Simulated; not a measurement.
# Br8Nb2, r2SCAN: a self-consistent calculation at fixed positions

Program: an electronic-structure code (development build), plane waves with its own PAW datasets. The cell is a known structure type with other elements put in, at an estimated volume. It was generated, and needn't be a real material.

## Input

Lengths are in Å, energies in eV and positions fractional. Keys for the starting density, mixing and convergence are left out.

```yaml
crystal:
  lattice:
    - [0.0, 7.28333992, 0.0]
    - [4.1863031, -3.64166945, 4.72196919]
    - [4.50289321, 3.64166945, -4.72196919]
  atoms:
    - { symbol: Br, position: [0.66734, 0.19182, 0.85714] }
    - { symbol: Br, position: [0.33266, 0.80818, 0.14286] }
    - { symbol: Br, position: [0.26673, 0.7441, 0.69806] }
    - { symbol: Br, position: [0.22069, 0.2559, 0.30194] }
    - { symbol: Br, position: [0.73327, 0.2559, 0.30194] }
    - { symbol: Br, position: [0.77931, 0.7441, 0.69806] }
    - { symbol: Br, position: [0.2132, 0.24133, 0.81493] }
    - { symbol: Br, position: [0.7868, 0.75867, 0.18507] }
    - { symbol: Nb, position: [0.22198, 0.0, 0.0] }
    - { symbol: Nb, position: [0.77802, 0.0, 0.0] }
kpoints:
  mp_grid: { grid: [3, 3, 3], shift: [0.0, 0.0, 0.0] }
magnetization:
  spin_polarized: false
scf:
  occupations: { method: fermi_dirac }
  lower_state_search: "off"
hamiltonian:
  pseudopotentials: { kind: paw }
  xc: r2scan
basis:
  ecutwfc: 500
```

## Result

- Free energy: -31480.4948 eV per cell, -3148.0495 eV per atom (its zero depends on the PAW datasets)
- Energy extrapolated to zero smearing: -31480.4911 eV per cell
- Valence electrons: 82
- k-points at the start of the run: 10
- Spin: not polarised

Electrons near each atom are the smooth valence density's integral over a sphere (radii in Å: Br 1.40, Nb 1.40). The spheres may overlap, only waves up to 11 Å⁻¹ are summed, and the values aren't ionic charges.

| Atom | Electrons |
|---|---|
| Br 1 | 6.21 |
| Br 2 | 6.21 |
| Br 3 | 6.13 |
| Br 4 | 6.13 |
| Br 5 | 6.13 |
| Br 6 | 6.13 |
| Br 7 | 6.15 |
| Br 8 | 6.15 |
| Nb 9 | 11.30 |
| Nb 10 | 11.30 |

Long-wave Fourier components of the smooth valence density, as its integral over the cell times exp(-iG·r), in electrons:

| h k l | d, Å | Re | Im |
|---|---|---|---|
| 0 0 1 | 6.502 | 26.1 | 0.00 |
| 0 1 0 | 6.288 | 25.5 | 0.00 |
| 1 -1 1 | 5.767 | 1.61 | 0.00 |
| 1 0 0 | 5.767 | 1.61 | 0.00 |
| 1 -1 0 | 5.580 | 3.35 | 0.00 |
| 1 0 1 | 5.580 | 3.35 | 0.00 |
| 0 1 -1 | 4.722 | 24.2 | 0.00 |
| 0 1 1 | 4.342 | 17.9 | 0.00 |
| 1 -1 2 | 3.644 | -0.71 | 0.00 |
| 1 0 -1 | 3.644 | -0.71 | 0.00 |
| 2 -1 1 | 3.642 | -14.8 | 0.00 |
| 1 -2 1 | 3.567 | 0.43 | 0.00 |
| 1 1 0 | 3.567 | 0.43 | 0.00 |
| 1 0 2 | 3.503 | 0.89 | 0.00 |

This state isn't known to be the ground state.
